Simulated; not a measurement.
# Pt4La2, r2SCAN: a self-consistent calculation at fixed positions

Program: an electronic-structure code (development build), plane waves with its own PAW datasets. The cell is a known structure type with other elements put in, at an estimated volume. It was generated, and needn't be a real material.

## Input

Lengths are in Å, energies in eV and positions fractional. Keys for the starting density, mixing and convergence are left out.

```yaml
crystal:
  lattice:
    - [0.0, 3.761324, 3.761324]
    - [3.761324, 0.0, 3.761324]
    - [3.761324, 3.761324, 0.0]
  atoms:
    - { symbol: Pt, position: [0.625, 0.625, 0.625] }
    - { symbol: Pt, position: [0.125, 0.625, 0.625] }
    - { symbol: Pt, position: [0.625, 0.625, 0.125] }
    - { symbol: Pt, position: [0.625, 0.125, 0.625] }
    - { symbol: La, position: [0.0, 0.0, 0.0] }
    - { symbol: La, position: [0.25, 0.25, 0.25] }
kpoints:
  mp_grid: { grid: [4, 4, 4], shift: [0.0, 0.0, 0.0] }
magnetization:
  spin_polarized: false
scf:
  occupations: { method: gaussian, width: 0.0629 }
  lower_state_search: "off"
hamiltonian:
  pseudopotentials: { kind: paw }
  xc: r2scan
basis:
  ecutwfc: 500
```

## Result

- Free energy: -62682.5562 eV per cell, -10447.0927 eV per atom (its zero depends on the PAW datasets)
- Energy extrapolated to zero smearing: -62682.5544 eV per cell
- Valence electrons: 94
- k-points at the start of the run: 8
- Spin: not polarised

Electrons near each atom are the smooth valence density's integral over a sphere (radii in Å: Pt 1.40, La 1.40). The spheres may overlap, only waves up to 11 Å⁻¹ are summed, and the values aren't ionic charges.

| Atom | Electrons |
|---|---|
| Pt 1 | 17.35 |
| Pt 2 | 17.35 |
| Pt 3 | 17.35 |
| Pt 4 | 17.35 |
| La 5 | 8.43 |
| La 6 | 8.43 |

Long-wave Fourier components of the smooth valence density, as its integral over the cell times exp(-iG·r), in electrons:

| h k l | d, Å | Re | Im |
|---|---|---|---|
| 0 0 1 | 4.343 | -13.3 | 13.3 |
| 0 1 0 | 4.343 | -13.3 | 13.3 |
| 1 0 0 | 4.343 | -13.3 | 13.3 |
| 1 1 1 | 4.343 | -13.3 | -13.3 |
| 0 1 -1 | 2.660 | 6.17 | 0.00 |
| 1 0 -1 | 2.660 | 6.17 | 0.00 |
| 1 1 2 | 2.660 | 6.17 | 0.00 |
| 1 -1 0 | 2.660 | 6.17 | 0.00 |
| 1 2 1 | 2.660 | 6.17 | 0.00 |
| 2 1 1 | 2.660 | 6.17 | 0.00 |
| 0 1 2 | 2.268 | 13.2 | 13.2 |
| 0 2 1 | 2.268 | 13.2 | 13.2 |
| 1 0 2 | 2.268 | 13.2 | 13.2 |
| 1 1 -1 | 2.268 | 13.2 | -13.2 |

This state isn't known to be the ground state.
